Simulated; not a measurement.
# Ir, PBE: a self-consistent calculation at fixed positions

Program: an electronic-structure code (development build), plane waves with its own PAW datasets. The cell matches entry 1534947 of the Crystallography Open Database, at 1.025 times its volume per atom.

## Input

Lengths are in Å, energies in eV and positions fractional. Keys for the starting density, mixing and convergence are left out.

```yaml
crystal:
  lattice:
    - [0.0, 1.96610181, 1.96610181]
    - [1.96610181, 0.0, 1.96610181]
    - [1.96610181, 1.96610181, 0.0]
  atoms:
    - { symbol: Ir, position: [0.0, 0.0, 0.0] }
kpoints:
  mp_grid: { grid: [8, 8, 8], shift: [0.0, 0.0, 0.0] }
magnetization:
  spin_polarized: false
scf:
  occupations: { method: fermi_dirac }
  lower_state_search: "off"
hamiltonian:
  pseudopotentials: { kind: paw }
  xc: pbe
basis:
  ecutwfc: 420
```

## Result

- Free energy: -11935.2378 eV per cell, -11935.2378 eV per atom (its zero depends on the PAW datasets)
- Energy extrapolated to zero smearing: -11935.2101 eV per cell
- Valence electrons: 17
- k-points at the start of the run: 29
- Spin: not polarised

Electrons near each atom are the smooth valence density's integral over a sphere (radii in Å: Ir 1.40). The spheres may overlap, only waves up to 11 Å⁻¹ are summed, and the values aren't ionic charges.

| Atom | Electrons |
|---|---|
| Ir 1 | 16.00 |

Long-wave Fourier components of the smooth valence density, as its integral over the cell times exp(-iG·r), in electrons:

| h k l | d, Å | Re | Im |
|---|---|---|---|
| 0 0 1 | 2.270 | 6.97 | 0.00 |
| 0 1 0 | 2.270 | 6.97 | 0.00 |
| 1 0 0 | 2.270 | 6.97 | 0.00 |
| 1 1 1 | 2.270 | 6.97 | 0.00 |
| 0 1 1 | 1.966 | 5.49 | 0.00 |
| 1 0 1 | 1.966 | 5.49 | 0.00 |
| 1 1 0 | 1.966 | 5.49 | 0.00 |
| 0 1 -1 | 1.390 | 2.28 | 0.00 |
| 1 0 -1 | 1.390 | 2.28 | 0.00 |
| 1 1 2 | 1.390 | 2.28 | 0.00 |
| 1 2 1 | 1.390 | 2.28 | 0.00 |
| 1 -1 0 | 1.390 | 2.28 | 0.00 |
| 2 1 1 | 1.390 | 2.28 | 0.00 |
| 0 1 2 | 1.186 | 1.16 | 0.00 |

This state isn't known to be the ground state.
